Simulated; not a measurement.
# Na2Ge2Be2, PBE0: a self-consistent calculation at fixed positions

Program: an electronic-structure code (development build), plane waves with its own PAW datasets. The cell is a known structure type with other elements put in, then strained and with its atoms displaced. It was generated, and needn't be a real material.

## Input

Lengths are in Å, energies in eV and positions fractional. Keys for the starting density, mixing and convergence are left out.

```yaml
crystal:
  lattice:
    - [4.035014, -0.022724, 0.015565]
    - [-0.022724, 3.994454, 0.003725]
    - [0.027762, 0.006644, 7.222777]
  atoms:
    - { symbol: Na, position: [0.239065, 0.25094, 0.622471] }
    - { symbol: Na, position: [0.756856, 0.754732, 0.371412] }
    - { symbol: Ge, position: [0.246326, 0.233924, 0.2106] }
    - { symbol: Ge, position: [0.750164, 0.759381, 0.79067] }
    - { symbol: Be, position: [0.753754, 0.231442, 0.995897] }
    - { symbol: Be, position: [0.238458, 0.747007, 0.999545] }
kpoints:
  mp_grid: { grid: [3, 3, 2], shift: [0, 0, 0] }
magnetization:
  spin_polarized: false
scf:
  occupations: { method: gaussian, width: 0.0158 }
hamiltonian:
  pseudopotentials: { kind: paw }
  xc: pbe0
basis:
  ecutwfc: 420
```

## Result

The hybrid ran on the mesh above. Its free energy and density were then corrected to a 5×5×3 mesh, by adding the change that a PBE run showed between the two meshes.

- Free energy: -11750.1010 eV per cell, -1958.3502 eV per atom (its zero depends on the PAW datasets)
- Valence electrons: 50
- k-points at the start of the run: 10
- Spin: not polarised

Electrons near each atom are the smooth valence density's integral over a sphere (radii in Å: Na 1.40, Ge 1.40, Be 1.31). The spheres may overlap, only waves up to 11 Å⁻¹ are summed, and the values aren't ionic charges.

| Atom | Electrons |
|---|---|
| Na 1 | 8.33 |
| Na 2 | 8.32 |
| Ge 3 | 12.82 |
| Ge 4 | 12.84 |
| Be 5 | 1.61 |
| Be 6 | 1.60 |

Long-wave Fourier components of the smooth valence density, as its integral over the cell times exp(-iG·r), in electrons:

| h k l | d, Å | Re | Im |
|---|---|---|---|
| 0 0 1 | 7.223 | -2.08 | -0.20 |
| 1 0 0 | 4.035 | 1.20 | 0.02 |
| 0 1 0 | 3.994 | 2.07 | 0.05 |
| 0 0 2 | 3.611 | -17.2 | 0.20 |
| 1 0 1 | 3.534 | -10.9 | 0.17 |
| 1 0 -1 | 3.511 | 10.0 | 0.38 |
| 0 1 1 | 3.498 | -9.86 | -0.31 |
| 0 1 -1 | 3.493 | 10.6 | 0.90 |
| 1 -1 0 | 2.855 | 30.9 | 0.25 |
| 1 1 0 | 2.823 | -30.7 | -0.45 |
| 1 0 2 | 2.701 | -21.4 | -0.68 |
| 0 1 2 | 2.681 | -22.4 | -0.35 |
| 1 0 -2 | 2.681 | 21.1 | -0.16 |
| 0 1 -2 | 2.676 | 19.9 | -0.54 |

This state isn't known to be the ground state.
